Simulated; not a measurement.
# Cl4Bi2Cu2S2, PBE: a self-consistent calculation at fixed positions

Program: an electronic-structure code (development build), plane waves with its own PAW datasets. The cell is a known structure type with other elements put in, at an estimated volume. It was generated, and needn't be a real material.

## Input

Lengths are in Å, energies in eV and positions fractional. Keys for the starting density, mixing and convergence are left out.

```yaml
crystal:
  lattice:
    - [3.869491, 0.0, 0.0]
    - [1.934745, -6.680743, 0.0]
    - [0.0, 0.0, -8.598435]
  atoms:
    - { symbol: Cl, position: [0.34378, 0.31244, 0.43785] }
    - { symbol: Cl, position: [0.65622, 0.68756, 0.93785] }
    - { symbol: Cl, position: [0.65622, 0.68756, 0.56215] }
    - { symbol: Cl, position: [0.34378, 0.31244, 0.06215] }
    - { symbol: Bi, position: [0.29152, 0.41696, 0.75] }
    - { symbol: Bi, position: [0.70848, 0.58304, 0.25] }
    - { symbol: Cu, position: [0.0, 0.0, 0.5] }
    - { symbol: Cu, position: [0.0, 0.0, 0.0] }
    - { symbol: S, position: [0.91903, 0.16194, 0.75] }
    - { symbol: S, position: [0.08097, 0.83806, 0.25] }
kpoints:
  mp_grid: { grid: [5, 3, 2], shift: [0.5, 0.0, 0.0] }
magnetization:
  spin_polarized: false
scf:
  occupations: { method: cold, width: 0.1736 }
  lower_state_search: "off"
hamiltonian:
  pseudopotentials: { kind: paw }
  xc: pbe
basis:
  ecutwfc: 420
```

## Result

- Free energy: -44170.7138 eV per cell, -4417.0714 eV per atom (its zero depends on the PAW datasets)
- Energy extrapolated to zero smearing: -44170.7138 eV per cell
- Valence electrons: 108
- k-points at the start of the run: 16
- Spin: not polarised

Electrons near each atom are the smooth valence density's integral over a sphere (radii in Å: Cl 1.28, Bi 1.40, Cu 1.40, S 1.32). The spheres may overlap, only waves up to 11 Å⁻¹ are summed, and the values aren't ionic charges.

| Atom | Electrons |
|---|---|
| Cl 1 | 6.20 |
| Cl 2 | 6.20 |
| Cl 3 | 6.20 |
| Cl 4 | 6.20 |
| Bi 5 | 12.63 |
| Bi 6 | 12.63 |
| Cu 7 | 18.21 |
| Cu 8 | 18.21 |
| S 9 | 5.41 |
| S 10 | 5.41 |

Long-wave Fourier components of the smooth valence density, as its integral over the cell times exp(-iG·r), in electrons:

| h k l | d, Å | Re | Im |
|---|---|---|---|
| 0 1 0 | 6.681 | 9.61 | 0.00 |
| 0 1 1 | 5.276 | 11.5 | 0.00 |
| 0 1 -1 | 5.276 | -11.5 | 0.00 |
| 0 0 2 | 4.299 | 18.3 | 0.00 |
| 1 0 0 | 3.717 | 22.9 | 0.00 |
| 1 1 0 | 3.717 | 22.9 | 0.00 |
| 0 1 2 | 3.615 | 39.0 | 0.00 |
| 0 1 -2 | 3.615 | 39.0 | 0.00 |
| 1 0 1 | 3.412 | 8.73 | 0.00 |
| 1 0 -1 | 3.412 | -8.73 | 0.00 |
| 1 1 1 | 3.412 | -8.73 | 0.00 |
| 1 1 -1 | 3.412 | 8.73 | 0.00 |
| 0 2 0 | 3.340 | 25.0 | 0.00 |
| 0 2 1 | 3.114 | -5.11 | 0.00 |

This state isn't known to be the ground state.
